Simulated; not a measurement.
# Cu6N2, r2SCANh: a self-consistent calculation at fixed positions

Program: an electronic-structure code (development build), plane waves with its own PAW datasets. The cell is strained, with displaced atoms. It was generated, and needn't be a real material.

## Input

Lengths are in Å, energies in eV and positions fractional. Keys for the starting density, mixing and convergence are left out.

```yaml
crystal:
  lattice:
    - [7.305431, -0.099161, 0.035234]
    - [-0.04958, 3.682046, -0.042988]
    - [0.017617, -0.042988, 3.68052]
  atoms:
    - { symbol: Cu, position: [0.255134, 6.7e-05, 7.2e-05] }
    - { symbol: Cu, position: [0.747834, 0.001138, 0.9983] }
    - { symbol: Cu, position: [0.999804, 0.505691, 0.995952] }
    - { symbol: Cu, position: [0.504006, 0.499897, 0.998124] }
    - { symbol: Cu, position: [0.999997, 0.006839, 0.503228] }
    - { symbol: Cu, position: [0.499038, 0.994623, 0.499923] }
    - { symbol: "N", position: [0.001631, 0.005394, 0.002895] }
    - { symbol: "N", position: [0.500742, 0.993589, 0.998387] }
kpoints:
  mp_grid: { grid: [2, 3, 3], shift: [0, 0, 0] }
magnetization:
  spin_polarized: false
scf:
  occupations: { method: fermi_dirac }
hamiltonian:
  pseudopotentials: { kind: paw }
  xc: r2scanh
basis:
  ecutwfc: 500
```

## Result

The hybrid ran on the mesh above. Its free energy and density were then corrected to a 3×5×5 mesh, by adding the change that an r2SCAN run showed between the two meshes.

- Free energy: -40549.2613 eV per cell, -5068.6577 eV per atom (its zero depends on the PAW datasets)
- Valence electrons: 124
- k-points at the start of the run: 10
- Spin: not polarised

Electrons near each atom are the smooth valence density's integral over a sphere (radii in Å: Cu 1.40, N 1.02). The spheres may overlap, only waves up to 11 Å⁻¹ are summed, and the values aren't ionic charges.

| Atom | Electrons |
|---|---|
| Cu 1 | 19.47 |
| Cu 2 | 19.46 |
| Cu 3 | 19.39 |
| Cu 4 | 19.42 |
| Cu 5 | 19.40 |
| Cu 6 | 19.43 |
| N 7 | 5.35 |
| N 8 | 5.43 |

Long-wave Fourier components of the smooth valence density, as the integral over the cell of the density times exp(-iG·r), in electrons:

| h k l | d, Å | Re | Im |
|---|---|---|---|
| 1 0 0 | 7.303 | -0.82 | 0.35 |
| 0 1 0 | 3.680 | 39.2 | 0.32 |
| 0 0 1 | 3.680 | 39.2 | 1.03 |
| 2 0 0 | 3.652 | 39.1 | -0.09 |
| 1 -1 0 | 3.323 | -0.80 | 0.37 |
| 1 0 1 | 3.298 | -0.87 | 0.90 |
| 1 0 -1 | 3.274 | -0.52 | 0.06 |
| 1 1 0 | 3.252 | -0.59 | -1.38 |
| 0 1 -1 | 2.633 | -21.3 | 0.65 |
| 2 -1 0 | 2.628 | -21.2 | 0.76 |
| 2 0 1 | 2.604 | -21.2 | 0.21 |
| 2 0 -1 | 2.580 | -21.1 | -1.01 |
| 0 1 1 | 2.572 | -21.1 | 0.40 |
| 2 1 0 | 2.558 | -21.0 | 1.70 |

This state isn't known to be the ground state.
